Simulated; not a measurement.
# Si4Re4La2, a composed functional: a self-consistent calculation at fixed positions

Program: an electronic-structure code (development build), plane waves with its own PAW datasets. The cell is strained, with displaced atoms. It was generated, and needn't be a real material.

## Input

Lengths are in Å, energies in eV and positions fractional. Keys for the starting density, mixing and convergence are left out.

```yaml
crystal:
  lattice:
    - [0.056698, 4.093543, -0.039307]
    - [4.048769, 0.057938, 0.040981]
    - [1.950963, 2.17549, -10.420632]
  atoms:
    - { symbol: Si, position: [0.600713, 0.358432, 0.292086] }
    - { symbol: Si, position: [0.397343, 0.656483, 0.706992] }
    - { symbol: Re, position: [0.972081, 0.713934, 0.571478] }
    - { symbol: Re, position: [0.037345, 0.288913, 0.423793] }
    - { symbol: Re, position: [0.474455, 0.218634, 0.574156] }
    - { symbol: Re, position: [0.550879, 0.77457, 0.42965] }
    - { symbol: La, position: [0.181878, 0.900074, 0.176153] }
    - { symbol: La, position: [0.824649, 0.108659, 0.835845] }
    - { symbol: Si, position: [0.709956, 0.468325, 0.070664] }
    - { symbol: Si, position: [0.292105, 0.506681, 0.937108] }
kpoints:
  mp_grid: { grid: [5, 5, 2], shift: [0.0, 0.0, 0.0] }
magnetization:
  spin_polarized: false
scf:
  occupations: { method: gaussian, width: 0.1595 }
  lower_state_search: "off"
hamiltonian:
  pseudopotentials: { kind: paw }
  xc: { exchange: { pbe: 0.59, rpw86: 0.41 }, correlation: pbesol }
basis:
  ecutwfc: 420
```

## Result

- Free energy: -58796.5296 eV per cell, -5879.6530 eV per atom (its zero depends on the PAW datasets)
- Energy extrapolated to zero smearing: -58796.5045 eV per cell
- Valence electrons: 98
- k-points at the start of the run: 26
- Spin: not polarised

Electrons near each atom are the smooth valence density's integral over a sphere (radii in Å: Si 1.40, Re 1.40, La 1.40). The spheres may overlap, only waves up to 11 Å⁻¹ are summed, and the values aren't ionic charges.

| Atom | Electrons |
|---|---|
| Si 1 | 4.13 |
| Si 2 | 4.05 |
| Re 3 | 14.20 |
| Re 4 | 14.20 |
| Re 5 | 14.23 |
| Re 6 | 14.28 |
| La 7 | 8.37 |
| La 8 | 8.35 |
| Si 9 | 3.61 |
| Si 10 | 3.57 |

Long-wave Fourier components of the smooth valence density, as its integral over the cell times exp(-iG·r), in electrons:

| h k l | d, Å | Re | Im |
|---|---|---|---|
| 0 0 1 | 10.418 | -36.7 | -0.61 |
| 0 0 2 | 5.209 | 20.2 | 0.49 |
| 1 0 1 | 4.030 | -3.09 | -1.18 |
| 1 0 0 | 4.000 | 1.16 | 0.90 |
| 0 1 0 | 3.988 | 2.05 | -0.36 |
| 0 1 1 | 3.958 | 5.81 | -0.78 |
| 1 0 2 | 3.556 | -7.75 | 2.49 |
| 0 1 -1 | 3.528 | -0.25 | -1.15 |
| 1 0 -1 | 3.496 | 6.60 | -0.19 |
| 0 0 3 | 3.473 | -14.0 | 1.09 |
| 0 1 2 | 3.466 | 0.89 | -0.01 |
| 1 0 3 | 2.949 | -2.25 | -0.70 |
| 0 1 -2 | 2.933 | -8.75 | 0.72 |
| 1 1 1 | 2.919 | -0.76 | 0.02 |

This state isn't known to be the ground state.
